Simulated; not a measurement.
# Te2Au2Be2, ωPBEh: a self-consistent calculation at fixed positions

Program: an electronic-structure code (development build), plane waves with its own PAW datasets. The cell is a known structure type with other elements put in, at an estimated volume. It was generated, and needn't be a real material.

## Input

Lengths are in Å, energies in eV and positions fractional. Keys for the starting density, mixing and convergence are left out.

```yaml
crystal:
  lattice:
    - [5.143921, 0.0, 0.0]
    - [0.0, 4.40041, 0.0]
    - [0.0, 0.0, 6.243591]
  atoms:
    - { symbol: Te, position: [0.25, 0.0, 0.2965] }
    - { symbol: Te, position: [0.75, 0.0, 0.7035] }
    - { symbol: Au, position: [0.0, 0.0, 0.0] }
    - { symbol: Au, position: [0.5, 0.0, 0.0] }
    - { symbol: Be, position: [0.25, 0.5, 0.7073] }
    - { symbol: Be, position: [0.75, 0.5, 0.2927] }
kpoints:
  mp_grid: { grid: [2, 3, 2], shift: [0, 0, 0] }
magnetization:
  spin_polarized: false
scf:
  occupations: { method: fermi_dirac, width: 0.0139 }
hamiltonian:
  pseudopotentials: { kind: paw }
  xc: wpbeh
basis:
  ecutwfc: 420
```

## Result

The hybrid ran on the mesh above. Its free energy and density were then corrected to a 4×4×3 mesh, by adding the change that a PBE run showed between the two meshes.

- Free energy: -40419.5672 eV per cell, -6736.5945 eV per atom (its zero depends on the PAW datasets)
- Valence electrons: 74
- k-points at the start of the run: 8
- Spin: not polarised

Electrons near each atom are the smooth valence density's integral over a sphere (radii in Å: Te 1.40, Au 1.40, Be 1.31). The spheres may overlap, only waves up to 11 Å⁻¹ are summed, and the values aren't ionic charges.

| Atom | Electrons |
|---|---|
| Te 1 | 14.67 |
| Te 2 | 14.67 |
| Au 3 | 18.58 |
| Au 4 | 18.58 |
| Be 5 | 1.00 |
| Be 6 | 1.00 |

Long-wave Fourier components of the smooth valence density, as its integral over the cell times exp(-iG·r), in electrons:

| h k l | d, Å | Re | Im |
|---|---|---|---|
| 0 0 1 | 6.244 | 24.9 | 0.00 |
| 0 1 0 | 4.400 | 52.3 | 0.00 |
| 1 0 1 | 3.970 | -20.5 | 0.00 |
| 1 0 -1 | 3.970 | 20.5 | 0.00 |
| 0 1 1 | 3.597 | 20.9 | 0.00 |
| 0 1 -1 | 3.597 | 20.9 | 0.00 |
| 0 0 2 | 3.122 | 7.39 | 0.00 |
| 1 1 1 | 2.948 | -18.2 | 0.00 |
| 1 1 -1 | 2.948 | 18.2 | 0.00 |
| 1 -1 1 | 2.948 | -18.2 | 0.00 |
| 1 -1 -1 | 2.948 | 18.2 | 0.00 |
| 1 0 2 | 2.669 | 9.16 | 0.00 |
| 1 0 -2 | 2.669 | -9.16 | 0.00 |
| 2 0 0 | 2.572 | 3.56 | 0.00 |

This state isn't known to be the ground state.
